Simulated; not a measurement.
# Cs2Gd2S4, PBE +U: a self-consistent calculation at fixed positions

Program: an electronic-structure code (development build), plane waves with its own PAW datasets. The cell matches entry 4004082 of the Crystallography Open Database, at 0.967 times its volume per atom.

## Input

Lengths are in Å, energies in eV and positions fractional. Keys for the starting density, mixing and convergence are left out.

```yaml
crystal:
  lattice:
    - [4.06945622, 0.0, 0.0]
    - [-2.03472811, 3.52424992, 0.0]
    - [0.0, 0.0, 15.8373876]
  atoms:
    - { symbol: Cs, position: [0.33333, 0.66667, 0.25] }
    - { symbol: Cs, position: [0.66666, 0.33333, 0.75] }
    - { symbol: Gd, position: [0.0, 0.0, 0.0], spin: 7.0 }
    - { symbol: Gd, position: [0.0, 0.0, 0.5], spin: -7.0 }
    - { symbol: S, position: [0.33333, 0.66667, 0.5996] }
    - { symbol: S, position: [0.66666, 0.33333, 0.0996] }
    - { symbol: S, position: [0.33333, 0.66667, 0.9004] }
    - { symbol: S, position: [0.66667, 0.33334, 0.4004] }
kpoints:
  mp_grid: { grid: [5, 5, 2], shift: [0.0, 0.0, 0.5] }
magnetization:
  spin_polarized: true
scf:
  occupations: { method: gaussian, width: 0.1413 }
hamiltonian:
  pseudopotentials: { kind: paw }
  xc: pbe
  hubbard:
    projectors: all-electron-ortho-atomic
    sites: [{ species: Gd, l: f, u_eff: 4.11 }]
basis:
  ecutwfc: 420
```

## Result

- Free energy: -33628.3968 eV per cell, -4203.5496 eV per atom (its zero depends on the PAW datasets)
- Energy extrapolated to zero smearing: -33628.3968 eV per cell
- Valence electrons: 78
- k-points at the start of the run: 7
- Spin: collinear
- Total spin moment of the cell: about 0.0 μB

Electrons near each atom are the smooth valence density's integral over a sphere (radii in Å: Cs 1.40, Gd 1.40, S 1.32). The spheres may overlap, only waves up to 11 Å⁻¹ are summed, and the values aren't ionic charges. The spin moments are the program's own, from other spheres that don't overlap.

| Atom | Electrons | Spin moment, μB |
|---|---|---|
| Cs 1 | 6.73 | 0.00 |
| Cs 2 | 6.73 | 0.00 |
| Gd 3 | 15.59 | 6.98 |
| Gd 4 | 15.59 | -6.98 |
| S 5 | 5.37 | 0.04 |
| S 6 | 5.37 | -0.04 |
| S 7 | 5.37 | -0.04 |
| S 8 | 5.37 | 0.04 |

Long-wave Fourier components of the smooth valence density, as the integral over the cell of the density times exp(-iG·r), in electrons:

| h k l | d, Å | Re | Im |
|---|---|---|---|
| 0 0 2 | 7.919 | 24.4 | 0.00 |
| 0 0 4 | 3.959 | 21.8 | 0.00 |
| 0 1 0 | 3.524 | 12.5 | 0.00 |
| 1 0 0 | 3.524 | 12.5 | 0.00 |
| 1 -1 0 | 3.524 | 12.5 | 0.00 |
| 0 1 1 | 3.440 | -0.09 | 0.00 |
| 0 1 -1 | 3.440 | 0.09 | 0.00 |
| 1 0 1 | 3.440 | 0.09 | 0.00 |
| 1 0 -1 | 3.440 | -0.09 | 0.00 |
| 1 -1 1 | 3.440 | -0.09 | 0.00 |
| 1 -1 -1 | 3.440 | 0.09 | 0.00 |
| 0 1 2 | 3.220 | 23.5 | 0.00 |
| 0 1 -2 | 3.220 | 23.5 | 0.00 |
| 1 0 2 | 3.220 | 23.5 | 0.00 |

This state isn't known to be the ground state.
